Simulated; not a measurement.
# Y2Rb2Te8, revPBE: a self-consistent calculation at fixed positions

Program: an electronic-structure code (development build), plane waves with its own PAW datasets. The cell is a known structure type with other elements put in, at an estimated volume, with no exact symmetry. It was generated, and needn't be a real material.

## Input

Lengths are in Å, energies in eV and positions fractional. Keys for the starting density, mixing and convergence are left out.

```yaml
crystal:
  lattice:
    - [6.7011743, -0.00868637, 0.0071191]
    - [-0.00868637, 6.7198934, -0.01084509]
    - [0.0093115, -0.01418669, 8.78794964]
  atoms:
    - { symbol: "Y", position: [0.264078, 0.23618, 0.487782] }
    - { symbol: "Y", position: [0.76031, 0.752554, 0.477974] }
    - { symbol: Rb, position: [0.225189, 0.239135, 0.972425] }
    - { symbol: Rb, position: [0.774929, 0.746383, 0.015192] }
    - { symbol: Te, position: [0.620502, 0.110682, 0.285659] }
    - { symbol: Te, position: [0.390507, 0.601655, 0.313937] }
    - { symbol: Te, position: [0.887927, 0.370101, 0.313693] }
    - { symbol: Te, position: [0.073357, 0.897541, 0.297743] }
    - { symbol: Te, position: [0.64663, 0.410273, 0.72516] }
    - { symbol: Te, position: [0.372943, 0.899099, 0.725223] }
    - { symbol: Te, position: [0.935975, 0.117498, 0.696454] }
    - { symbol: Te, position: [0.114185, 0.593603, 0.729452] }
kpoints:
  mp_grid: { grid: [3, 3, 2], shift: [0.0, 0.5, 0.0] }
magnetization:
  spin_polarized: false
scf:
  occupations: { method: fermi_dirac, width: 0.0123 }
  lower_state_search: "off"
hamiltonian:
  pseudopotentials: { kind: paw }
  xc: revpbe
basis:
  ecutwfc: 420
```

## Result

- Free energy: -70150.1221 eV per cell, -5845.8435 eV per atom (its zero depends on the PAW datasets)
- Energy extrapolated to zero smearing: -70150.1193 eV per cell
- Valence electrons: 168
- k-points at the start of the run: 10
- Spin: not polarised

Electrons near each atom are the smooth valence density's integral over a sphere (radii in Å: Y 1.40, Rb 1.40, Te 1.40). The spheres may overlap, only waves up to 11 Å⁻¹ are summed, and the values aren't ionic charges.

| Atom | Electrons |
|---|---|
| Y 1 | 8.86 |
| Y 2 | 8.87 |
| Rb 3 | 7.52 |
| Rb 4 | 7.50 |
| Te 5 | 14.29 |
| Te 6 | 14.16 |
| Te 7 | 14.29 |
| Te 8 | 14.23 |
| Te 9 | 14.12 |
| Te 10 | 14.17 |
| Te 11 | 14.18 |
| Te 12 | 14.15 |

Long-wave Fourier components of the smooth valence density, as its integral over the cell times exp(-iG·r), in electrons:

| h k l | d, Å | Re | Im |
|---|---|---|---|
| 0 0 1 | 8.788 | -34.5 | 0.60 |
| 0 1 0 | 6.720 | 0.48 | -3.22 |
| 1 0 0 | 6.701 | 9.57 | 0.95 |
| 0 1 -1 | 5.346 | -0.42 | 6.20 |
| 1 0 1 | 5.334 | 6.68 | 1.59 |
| 0 1 1 | 5.330 | 0.48 | -1.86 |
| 1 0 -1 | 5.323 | -10.0 | -3.55 |
| 1 -1 0 | 4.751 | -7.10 | -0.69 |
| 1 1 0 | 4.739 | 13.7 | -6.00 |
| 0 0 2 | 4.394 | -56.5 | 15.6 |
| 1 -1 1 | 4.186 | 7.37 | -6.65 |
| 1 -1 -1 | 4.173 | -0.65 | 1.32 |
| 1 1 -1 | 4.172 | -21.1 | 4.59 |
| 1 1 1 | 4.170 | 2.11 | 0.14 |

This state isn't known to be the ground state.
